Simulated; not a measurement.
# ClS2Cr, r2SCANh: a self-consistent calculation at fixed positions

Program: an electronic-structure code (development build), plane waves with its own PAW datasets. The cell is a known structure type with other elements put in, then strained and with its atoms displaced. It was generated, and needn't be a real material.

## Input

Lengths are in Å, energies in eV and positions fractional. Keys for the starting density, mixing and convergence are left out.

```yaml
crystal:
  lattice:
    - [3.554447, -0.001415, 0.015031]
    - [-1.778449, 3.076486, -0.012433]
    - [-1.74659, 1.014237, 7.333898]
  atoms:
    - { symbol: Cl, position: [0.155524, 0.808389, 0.503813] }
    - { symbol: S, position: [0.408539, 0.626619, 0.182437] }
    - { symbol: Cr, position: [0.000137, 0.968044, 0.01308], spin: 3.0 }
    - { symbol: S, position: [0.607, 0.351793, 0.839854] }
kpoints:
  mp_grid: { grid: [4, 4, 1], shift: [0, 0, 0] }
magnetization:
  spin_polarized: true
scf:
  occupations: { method: fermi_dirac }
hamiltonian:
  pseudopotentials: { kind: paw }
  xc: r2scanh
basis:
  ecutwfc: 500
```

## Result

The hybrid ran on the mesh above. Its free energy and density were then corrected to a 6×6×3 mesh, by adding the change that an r2SCAN run showed between the two meshes.

- Free energy: -6277.9096 eV per cell, -1569.4774 eV per atom (its zero depends on the PAW datasets)
- Valence electrons: 33
- k-points at the start of the run: 10
- Spin: collinear
- Total spin moment of the cell: about 1.2 μB

Electrons near each atom are the smooth valence density's integral over a sphere (radii in Å: Cl 1.28, S 1.32, Cr 1.40). The spheres may overlap, only waves up to 11 Å⁻¹ are summed, and the values aren't ionic charges. The spin moments are the program's own, from other spheres that don't overlap.

| Atom | Electrons | Spin moment, μB |
|---|---|---|
| Cl 1 | 5.96 | -0.65 |
| S 2 | 5.26 | -0.45 |
| Cr 3 | 13.40 | 2.69 |
| S 4 | 5.24 | -0.46 |

Long-wave Fourier components of the smooth valence density, as its integral over the cell times exp(-iG·r), in electrons:

| h k l | d, Å | Re | Im |
|---|---|---|---|
| 0 0 1 | 7.343 | 11.4 | -1.24 |
| 0 0 2 | 3.671 | 11.1 | -1.41 |
| 1 0 0 | 3.049 | 7.14 | -2.73 |
| 0 1 0 | 3.047 | 7.07 | 4.92 |
| 1 -1 -1 | 3.045 | 6.90 | 2.00 |
| 1 -1 0 | 2.972 | 7.47 | -4.68 |
| 0 1 1 | 2.960 | 9.66 | -2.00 |
| 1 0 -1 | 2.959 | 7.80 | 3.53 |
| 1 0 1 | 2.692 | 3.27 | 2.19 |
| 0 1 -1 | 2.689 | 3.27 | -0.81 |
| 1 -1 -2 | 2.677 | 3.40 | -2.84 |
| 1 -1 1 | 2.534 | 12.6 | -0.85 |
| 0 1 2 | 2.518 | 12.8 | 2.35 |
| 1 0 -2 | 2.516 | 12.8 | -0.41 |

This state isn't known to be the ground state. A hybrid can settle in a wrong state on a partly filled d or f shell, so these values are doubtful.
